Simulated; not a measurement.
# La2GeB3C4, LDA: a self-consistent calculation at fixed positions

Program: an electronic-structure code (development build), plane waves with its own PAW datasets. The cell is a crystal's, with a point defect. It was generated, and needn't be a real material.

## Input

Lengths are in Å, energies in eV and positions fractional. Keys for the starting density, mixing and convergence are left out.

```yaml
crystal:
  lattice:
    - [5.733169, -0.001266, -0.057268]
    - [-0.001266, 5.568018, 0.090229]
    - [-0.041967, 0.066121, 4.115783]
  atoms:
    - { symbol: La, position: [0.989466, 0.996584, 0.008601] }
    - { symbol: La, position: [0.491936, 0.485808, 0.008216] }
    - { symbol: Ge, position: [0.348084, 0.865904, 0.507995] }
    - { symbol: B, position: [0.134998, 0.339793, 0.479869] }
    - { symbol: B, position: [0.640693, 0.148752, 0.500228] }
    - { symbol: B, position: [0.87372, 0.650125, 0.486334] }
    - { symbol: C, position: [0.165551, 0.650248, 0.539003] }
    - { symbol: C, position: [0.347624, 0.142169, 0.510107] }
    - { symbol: C, position: [0.839757, 0.353962, 0.482678] }
    - { symbol: C, position: [0.657836, 0.847214, 0.511772] }
kpoints:
  mp_grid: { grid: [3, 3, 5], shift: [0.0, 0.0, 0.5] }
magnetization:
  spin_polarized: false
scf:
  occupations: { method: fermi_dirac, width: 0.0257 }
  lower_state_search: "off"
hamiltonian:
  pseudopotentials: { kind: paw }
  xc: lda
basis:
  ecutwfc: 420
```

## Result

- Free energy: -17786.1237 eV per cell, -1778.6124 eV per atom (its zero depends on the PAW datasets)
- Energy extrapolated to zero smearing: -17786.1202 eV per cell
- Valence electrons: 61
- k-points at the start of the run: 23
- Spin: not polarised

Electrons near each atom are the smooth valence density's integral over a sphere (radii in Å: La 1.40, Ge 1.40, B 1.15, C 1.06). The spheres may overlap, only waves up to 11 Å⁻¹ are summed, and the values aren't ionic charges.

| Atom | Electrons |
|---|---|
| La 1 | 8.28 |
| La 2 | 8.24 |
| Ge 3 | 15.52 |
| B 4 | 3.21 |
| B 5 | 3.42 |
| B 6 | 3.31 |
| C 7 | 4.32 |
| C 8 | 4.50 |
| C 9 | 4.01 |
| C 10 | 4.12 |

Long-wave Fourier components of the smooth valence density, as its integral over the cell times exp(-iG·r), in electrons:

| h k l | d, Å | Re | Im |
|---|---|---|---|
| 1 0 0 | 5.732 | -5.69 | -8.19 |
| 0 1 0 | 5.566 | 7.00 | 6.84 |
| 0 0 1 | 4.114 | -16.8 | 0.32 |
| 1 1 0 | 3.993 | 7.19 | -7.76 |
| 1 -1 0 | 3.993 | -4.27 | -1.42 |
| 1 0 -1 | 3.374 | 3.96 | 7.82 |
| 0 1 1 | 3.360 | -7.34 | -6.23 |
| 1 0 1 | 3.311 | 6.22 | 6.62 |
| 0 1 -1 | 3.258 | -4.80 | -7.19 |
| 1 -1 -1 | 2.920 | 20.9 | 2.47 |
| 1 1 1 | 2.878 | 10.1 | 8.77 |
| 2 0 0 | 2.866 | -0.23 | 8.65 |
| 1 1 -1 | 2.852 | 10.4 | 9.13 |
| 1 -1 1 | 2.813 | 19.9 | 0.17 |

This state isn't known to be the ground state.
